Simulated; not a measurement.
# CB2TbNi2, a composed functional: a self-consistent calculation at fixed positions

Program: an electronic-structure code (development build), plane waves with its own PAW datasets. The cell is strained, with displaced atoms. It was generated, and needn't be a real material.

## Input

Lengths are in Å, energies in eV and positions fractional. Keys for the starting density, mixing and convergence are left out.

```yaml
crystal:
  lattice:
    - [0.012755, 3.567493, -0.184269]
    - [3.521354, 0.012755, 0.043192]
    - [1.703449, 2.061482, -5.194696]
  atoms:
    - { symbol: C, position: [0.993314, 0.999925, 0.998543] }
    - { symbol: B, position: [0.121191, 0.150753, 0.726868] }
    - { symbol: B, position: [0.851976, 0.852547, 0.29739] }
    - { symbol: Tb, position: [0.47747, 0.463563, 0.008495] }
    - { symbol: Ni, position: [0.734249, 0.222154, 0.510783] }
    - { symbol: Ni, position: [0.239832, 0.744175, 0.498144] }
kpoints:
  mp_grid: { grid: [6, 5, 4], shift: [0.5, 0.5, 0.5] }
magnetization:
  spin_polarized: false
scf:
  occupations: { method: cold, width: 0.2196 }
  lower_state_search: "off"
hamiltonian:
  pseudopotentials: { kind: paw }
  xc:
    exchange: { pbe: { weight: 1.0, kappa: 0.634, mu: 0.1759 } }
    correlation: pbesol
basis:
  ecutwfc: 420
```

## Result

- Free energy: -22105.7246 eV per cell, -3684.2874 eV per atom (its zero depends on the PAW datasets)
- Energy extrapolated to zero smearing: -22105.6461 eV per cell
- Valence electrons: 65
- k-points at the start of the run: 60
- Spin: not polarised

Electrons near each atom are the smooth valence density's integral over a sphere (radii in Å: C 1.06, B 1.15, Tb 1.40, Ni 1.38). The spheres may overlap, only waves up to 11 Å⁻¹ are summed, and the values aren't ionic charges.

| Atom | Electrons |
|---|---|
| C 1 | 4.30 |
| B 2 | 3.57 |
| B 3 | 3.37 |
| Tb 4 | 17.06 |
| Ni 5 | 18.22 |
| Ni 6 | 18.20 |

Long-wave Fourier components of the smooth valence density, as its integral over the cell times exp(-iG·r), in electrons:

| h k l | d, Å | Re | Im |
|---|---|---|---|
| 0 0 1 | 5.102 | -14.4 | 0.18 |
| 1 0 1 | 3.470 | -8.77 | -1.01 |
| 0 1 0 | 3.354 | -5.72 | -2.71 |
| 0 1 1 | 3.302 | -8.41 | -2.42 |
| 1 0 0 | 3.251 | -8.04 | -1.52 |
| 1 0 2 | 2.596 | -8.68 | -0.02 |
| 0 0 2 | 2.551 | 35.0 | -2.09 |
| 1 1 1 | 2.512 | -10.9 | -0.73 |
| 1 -1 0 | 2.489 | -10.8 | 0.02 |
| 0 1 -1 | 2.478 | -11.9 | -3.25 |
| 0 1 2 | 2.416 | -9.49 | -0.84 |
| 1 0 -1 | 2.338 | -7.42 | -1.86 |
| 1 -1 1 | 2.322 | 33.6 | -2.41 |
| 1 1 2 | 2.305 | 33.2 | 5.61 |

This state isn't known to be the ground state.
